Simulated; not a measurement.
# F6FeNb, r2SCAN with spin-orbit coupling: a self-consistent calculation at fixed positions

Program: an electronic-structure code (development build), plane waves with its own PAW datasets. The cell is strained, with displaced atoms. It was generated, and needn't be a real material.

## Input

Lengths are in Å, energies in eV and positions fractional. Keys for the starting density, mixing and convergence are left out.

```yaml
crystal:
  lattice:
    - [2.732519, 4.564216, 0.139432]
    - [-2.654061, 4.518918, 0.096336]
    - [0.011519, -2.908724, 4.537368]
  atoms:
    - { symbol: F, position: [0.362577, 0.163434, 0.267662] }
    - { symbol: F, position: [0.727035, 0.364333, 0.255259] }
    - { symbol: F, position: [0.173793, 0.733878, 0.259601] }
    - { symbol: F, position: [0.637261, 0.826866, 0.731966] }
    - { symbol: F, position: [0.272018, 0.646691, 0.740349] }
    - { symbol: F, position: [0.829553, 0.26379, 0.732277] }
    - { symbol: Fe, position: [0.002397, 0.008624, 0.006256], spin: 4, spin_axis: [0.00214, -0.53969, 0.84186] }
    - { symbol: Nb, position: [0.500331, 0.495148, 0.504021], spin: 1, spin_axis: [0.00214, -0.53969, 0.84186] }
kpoints:
  mp_grid: { grid: [4, 4, 4], shift: [0.0, 0.0, 0.5] }
magnetization:
  noncollinear: true
  spin_orbit: true
scf:
  occupations: { method: fermi_dirac, width: 0.0103 }
hamiltonian:
  pseudopotentials: { kind: paw_fr }
  xc: r2scan
basis:
  ecutwfc: 500
```

## Result

- Free energy: -13906.1483 eV per cell, -1738.2685 eV per atom (its zero depends on the PAW datasets)
- Energy extrapolated to zero smearing: -13906.1482 eV per cell
- Valence electrons: 71
- k-points at the start of the run: 64
- Spin: spinor wavefunctions
- Total spin moment of the cell: about (0.0, -1.6, 2.5) μB

Electrons near each atom are the smooth valence density's integral over a sphere (radii in Å: F 0.96, Fe 1.40, Nb 1.40). The spheres may overlap, only waves up to 11 Å⁻¹ are summed, and the values aren't ionic charges. The spin moments are the program's own, under a smooth weight round each atom that overlaps its neighbours', so an atom can show some of a neighbour's spin and they needn't add up to the total.

| Atom | Electrons | Spin moment (x, y, z), μB |
|---|---|---|
| F 1 | 6.81 | 0.00, -0.02, 0.03 |
| F 2 | 6.83 | 0.00, -0.04, 0.07 |
| F 3 | 6.81 | 0.00, -0.04, 0.06 |
| F 4 | 6.81 | 0.00, 0.00, 0.00 |
| F 5 | 6.86 | 0.00, -0.03, 0.04 |
| F 6 | 6.84 | 0.00, -0.03, 0.04 |
| Fe 7 | 15.25 | 0.01, -1.82, 2.83 |
| Nb 8 | 12.83 | 0.00, 0.27, -0.42 |

Long-wave Fourier components of the smooth valence density, as its integral over the cell times exp(-iG·r), in electrons:

| h k l | d, Å | Re | Im |
|---|---|---|---|
| 0 0 1 | 4.611 | 1.05 | -0.37 |
| 1 0 0 | 4.475 | 0.14 | -0.24 |
| 0 1 0 | 4.380 | 1.29 | -0.51 |
| 1 1 -1 | 4.246 | 1.43 | -0.89 |
| 1 1 0 | 3.886 | 29.4 | -1.38 |
| 0 1 -1 | 3.807 | 28.3 | 0.28 |
| 1 0 -1 | 3.798 | 29.0 | 0.26 |
| 1 0 1 | 2.833 | 10.8 | -0.77 |
| 0 1 1 | 2.781 | 10.0 | -0.78 |
| 1 -1 0 | 2.693 | 3.61 | 0.02 |
| 1 1 -2 | 2.684 | 10.1 | 1.84 |
| 2 1 -1 | 2.656 | 3.63 | -0.13 |
| 1 2 -1 | 2.619 | 3.45 | -1.13 |
| 1 1 1 | 2.418 | 6.88 | -0.81 |

This state isn't known to be the ground state.
